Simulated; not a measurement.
# Ga15, a composed functional: a self-consistent calculation at fixed positions

Program: an electronic-structure code (development build), plane waves with its own PAW datasets. The cell is a crystal's, with a point defect. It was generated, and needn't be a real material.

## Input

Lengths are in Å, energies in eV and positions fractional. Keys for the starting density, mixing and convergence are left out.

```yaml
crystal:
  lattice:
    - [4.461751, 7.633471, -0.165749]
    - [4.568966, -7.696815, -0.021469]
    - [0.093485, 0.042565, -4.514504]
  atoms:
    - { symbol: Ga, position: [0.079799, 0.416964, 0.935768] }
    - { symbol: Ga, position: [0.092004, 0.92613, 0.923963] }
    - { symbol: Ga, position: [0.576521, 0.403477, 0.917866] }
    - { symbol: Ga, position: [0.579733, 0.920207, 0.93743] }
    - { symbol: Ga, position: [0.180462, 0.346273, 0.388075] }
    - { symbol: Ga, position: [0.151788, 0.816199, 0.422949] }
    - { symbol: Ga, position: [0.651173, 0.314017, 0.408184] }
    - { symbol: Ga, position: [0.662232, 0.818027, 0.417504] }
    - { symbol: Ga, position: [0.424332, 0.091605, 0.08973] }
    - { symbol: Ga, position: [0.429074, 0.562071, 0.066719] }
    - { symbol: Ga, position: [0.92133, 0.567649, 0.064852] }
    - { symbol: Ga, position: [0.323521, 0.174186, 0.572819] }
    - { symbol: Ga, position: [0.329024, 0.669888, 0.560208] }
    - { symbol: Ga, position: [0.811146, 0.149366, 0.586973] }
    - { symbol: Ga, position: [0.841902, 0.680721, 0.576727] }
kpoints:
  mp_grid: { grid: [3, 3, 4], shift: [0.0, 0.0, 0.5] }
magnetization:
  spin_polarized: false
scf:
  occupations: { method: fermi_dirac }
  lower_state_search: "off"
hamiltonian:
  pseudopotentials: { kind: paw }
  xc:
    exchange: { pbe: { weight: 1.0, kappa: 1.156, mu: 0.2365 } }
    correlation: pbesol
basis:
  ecutwfc: 420
```

## Result

- Free energy: -57002.9519 eV per cell, -3800.1968 eV per atom (its zero depends on the PAW datasets)
- Energy extrapolated to zero smearing: -57002.8500 eV per cell
- Valence electrons: 195
- k-points at the start of the run: 18
- Spin: not polarised

Electrons near each atom are the smooth valence density's integral over a sphere (radii in Å: Ga 1.40). The spheres may overlap, only waves up to 11 Å⁻¹ are summed, and the values aren't ionic charges.

| Atom | Electrons |
|---|---|
| Ga 1 | 12.02 |
| Ga 2 | 11.97 |
| Ga 3 | 12.18 |
| Ga 4 | 11.99 |
| Ga 5 | 12.09 |
| Ga 6 | 12.09 |
| Ga 7 | 12.14 |
| Ga 8 | 12.04 |
| Ga 9 | 12.15 |
| Ga 10 | 12.06 |
| Ga 11 | 12.02 |
| Ga 12 | 12.11 |
| Ga 13 | 12.04 |
| Ga 14 | 11.85 |
| Ga 15 | 12.04 |

Long-wave Fourier components of the smooth valence density, as its integral over the cell times exp(-iG·r), in electrons:

| h k l | d, Å | Re | Im |
|---|---|---|---|
| 0 1 0 | 7.827 | -11.1 | 3.35 |
| 1 0 0 | 7.727 | -12.9 | -6.84 |
| 1 -1 0 | 7.663 | -5.32 | -11.6 |
| 1 1 0 | 4.512 | -11.4 | 9.92 |
| 0 0 1 | 4.511 | -7.00 | 0.32 |
| 1 -2 0 | 4.474 | 0.74 | -11.4 |
| 2 -1 0 | 4.418 | -4.34 | -13.7 |
| 1 0 1 | 3.975 | -11.4 | 2.18 |
| 0 1 1 | 3.953 | -9.36 | 4.42 |
| 1 -1 1 | 3.921 | -7.36 | -4.70 |
| 0 2 0 | 3.913 | -6.87 | 8.70 |
| 0 1 -1 | 3.865 | -9.77 | -8.14 |
| 2 0 0 | 3.864 | -2.13 | -13.3 |
| 1 -1 -1 | 3.855 | -3.26 | -9.51 |

This state isn't known to be the ground state.
